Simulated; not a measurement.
# Be16Fe8, a composed functional: a self-consistent calculation at fixed positions

Program: an electronic-structure code (development build), plane waves with its own PAW datasets. The cell is a slab in vacuum. It was generated, and needn't be a real material.

## Input

Lengths are in Å, energies in eV and positions fractional. Keys for the starting density, mixing and convergence are left out.

```yaml
crystal:
  lattice:
    - [4.076761, 0.0, 0.0]
    - [0.0536, 6.640466, 0.0]
    - [0.0, 0.0, 23.45618026]
  atoms:
    - { symbol: Be, position: [0.618722, 0.745551, 0.40797351] }
    - { symbol: Be, position: [0.006845, 0.741216, 0.56630294] }
    - { symbol: Be, position: [0.889026, 0.256978, 0.43426185] }
    - { symbol: Be, position: [0.307958, 0.229438, 0.58315281] }
    - { symbol: Be, position: [0.811476, 0.718825, 0.49596835] }
    - { symbol: Be, position: [0.362514, 0.748921, 0.63762216] }
    - { symbol: Be, position: [0.148018, 0.255282, 0.36435612] }
    - { symbol: Be, position: [0.586733, 0.218667, 0.51774362] }
    - { symbol: Be, position: [0.340098, 0.732825, 0.49298216] }
    - { symbol: Be, position: [0.820856, 0.725649, 0.63542533] }
    - { symbol: Be, position: [0.371804, 0.217529, 0.42730035] }
    - { symbol: Be, position: [0.794775, 0.24798, 0.58743681] }
    - { symbol: Be, position: [0.59325, 0.986111, 0.46007253] }
    - { symbol: Be, position: [0.099859, 0.941003, 0.61472331] }
    - { symbol: Be, position: [0.546898, 0.485974, 0.45768193] }
    - { symbol: Be, position: [0.036202, 0.50963, 0.62476639] }
    - { symbol: Fe, position: [0.110646, 0.934508, 0.40916618] }
    - { symbol: Fe, position: [0.578555, 0.938067, 0.56386878] }
    - { symbol: Fe, position: [0.589836, 0.429296, 0.36237784] }
    - { symbol: Fe, position: [0.135028, 0.397679, 0.51327636] }
    - { symbol: Fe, position: [0.148111, 0.563488, 0.41601127] }
    - { symbol: Fe, position: [0.594582, 0.553411, 0.5670247] }
    - { symbol: Fe, position: [0.631228, 0.090667, 0.36740915] }
    - { symbol: Fe, position: [0.096614, 0.078166, 0.51613487] }
kpoints:
  mp_grid: { grid: [5, 3, 1], shift: [0.5, 0.0, 0.0] }
magnetization:
  spin_polarized: false
scf:
  occupations: { method: fermi_dirac, width: 0.0262 }
  lower_state_search: "off"
hamiltonian:
  pseudopotentials: { kind: paw }
  xc: { exchange: r2scan, correlation: pbe }
efield:
  axis: 3
  dipole_correction: true
  amplitude: -0.174
basis:
  ecutwfc: 500
```

## Result

- Free energy: -37358.2368 eV per cell, -1556.5932 eV per atom (its zero depends on the PAW datasets)
- Energy extrapolated to zero smearing: -37358.2115 eV per cell
- Valence electrons: 160
- k-points at the start of the run: 8
- Spin: not polarised

Electrons near each atom are the smooth valence density's integral over a sphere (radii in Å: Be 1.31, Fe 1.40). The spheres may overlap, only waves up to 11 Å⁻¹ are summed, and the values aren't ionic charges.

| Atom | Electrons |
|---|---|
| Be 1 | 2.38 |
| Be 2 | 3.14 |
| Be 3 | 2.82 |
| Be 4 | 2.81 |
| Be 5 | 2.74 |
| Be 6 | 2.41 |
| Be 7 | 2.55 |
| Be 8 | 3.05 |
| Be 9 | 2.70 |
| Be 10 | 2.84 |
| Be 11 | 3.36 |
| Be 12 | 2.51 |
| Be 13 | 2.71 |
| Be 14 | 2.55 |
| Be 15 | 2.97 |
| Be 16 | 2.25 |
| Fe 17 | 15.95 |
| Fe 18 | 16.32 |
| Fe 19 | 15.88 |
| Fe 20 | 16.38 |
| Fe 21 | 16.15 |
| Fe 22 | 16.25 |
| Fe 23 | 16.09 |
| Fe 24 | 16.42 |

Long-wave Fourier components of the smooth valence density, as its integral over the cell times exp(-iG·r), in electrons:

| h k l | d, Å | Re | Im |
|---|---|---|---|
| 0 0 1 | 23.456 | -136 | -21.4 |
| 0 0 2 | 11.728 | 76.5 | 26.1 |
| 0 0 3 | 7.819 | -13.9 | -8.84 |
| 0 1 0 | 6.641 | -0.24 | -7.32 |
| 0 1 1 | 6.389 | -10.9 | 5.57 |
| 0 1 -1 | 6.389 | 10.2 | 5.14 |
| 0 0 4 | 5.864 | -24.7 | -20.8 |
| 0 1 2 | 5.779 | 13.7 | -1.95 |
| 0 1 -2 | 5.779 | -11.0 | -1.53 |
| 0 1 3 | 5.061 | -5.58 | 1.59 |
| 0 1 -3 | 5.061 | 2.36 | 1.06 |
| 0 0 5 | 4.691 | 31.1 | 45.7 |
| 0 1 4 | 4.396 | -7.63 | -8.46 |
| 0 1 -4 | 4.396 | 8.86 | -6.29 |

This state isn't known to be the ground state.
